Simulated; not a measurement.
# Sr2InTaO6, revPBE: a self-consistent calculation at fixed positions

Program: an electronic-structure code (development build), plane waves with its own PAW datasets. The cell is a slab in vacuum. It was generated, and needn't be a real material.

## Input

Lengths are in Å, energies in eV and positions fractional. Keys for the starting density, mixing and convergence are left out.

```yaml
crystal:
  lattice:
    - [5.819506, 0.0, 0.0]
    - [-3.001029, -4.952791, 0.0]
    - [0.0, 0.0, 12.375714]
  atoms:
    - { symbol: Sr, position: [0.537786, 0.468715, 0.315037] }
    - { symbol: Sr, position: [0.86352, 0.132977, 0.12939] }
    - { symbol: In, position: [0.207795, 0.803171, 0.226303] }
    - { symbol: Ta, position: [0.538706, 0.471933, 0.040966] }
    - { symbol: O, position: [0.029903, 0.452619, 0.319243] }
    - { symbol: O, position: [0.375283, 0.147204, 0.124201] }
    - { symbol: O, position: [0.558999, 0.954953, 0.308978] }
    - { symbol: O, position: [0.328559, 0.602414, 0.117959] }
    - { symbol: O, position: [0.859125, 0.663497, 0.144175] }
    - { symbol: O, position: [0.077521, 0.980521, 0.328468] }
kpoints:
  mp_grid: { grid: [4, 4, 1], shift: [0.0, 0.5, 0.0] }
magnetization:
  spin_polarized: false
scf:
  occupations: { method: fermi_dirac }
  lower_state_search: "off"
hamiltonian:
  pseudopotentials: { kind: paw }
  xc: revpbe
basis:
  ecutwfc: 420
```

## Result

- Free energy: -26053.6552 eV per cell, -2605.3655 eV per atom (its zero depends on the PAW datasets)
- Energy extrapolated to zero smearing: -26053.5273 eV per cell
- Valence electrons: 82
- k-points at the start of the run: 8
- Spin: not polarised

Electrons near each atom are the smooth valence density's integral over a sphere (radii in Å: Sr 1.40, In 1.40, Ta 1.40, O 0.95). The spheres may overlap, only waves up to 11 Å⁻¹ are summed, and the values aren't ionic charges.

| Atom | Electrons |
|---|---|
| Sr 1 | 7.95 |
| Sr 2 | 8.00 |
| In 3 | 12.14 |
| Ta 4 | 11.34 |
| O 5 | 5.46 |
| O 6 | 5.70 |
| O 7 | 5.50 |
| O 8 | 5.66 |
| O 9 | 5.68 |
| O 10 | 5.49 |

Long-wave Fourier components of the smooth valence density, as the integral over the cell of the density times exp(-iG·r), in electrons:

| h k l | d, Å | Re | Im |
|---|---|---|---|
| 0 0 1 | 12.376 | 21.0 | -59.9 |
| 0 0 2 | 6.188 | -19.3 | -14.2 |
| 1 -1 0 | 5.058 | 2.84 | -8.03 |
| 1 0 0 | 4.977 | -6.61 | -6.68 |
| 0 1 0 | 4.953 | -6.55 | 5.59 |
| 1 -1 1 | 4.682 | 0.97 | 1.33 |
| 1 -1 -1 | 4.682 | 12.2 | -6.66 |
| 1 0 1 | 4.618 | -15.6 | 0.67 |
| 1 0 -1 | 4.618 | -0.41 | 1.04 |
| 0 1 1 | 4.598 | -0.30 | -1.35 |
| 0 1 -1 | 4.598 | -14.9 | -0.76 |
| 0 0 3 | 4.125 | 6.52 | -5.30 |
| 1 -1 2 | 3.916 | 11.4 | 1.41 |
| 1 -1 -2 | 3.916 | 14.5 | 3.82 |

This state isn't known to be the ground state.
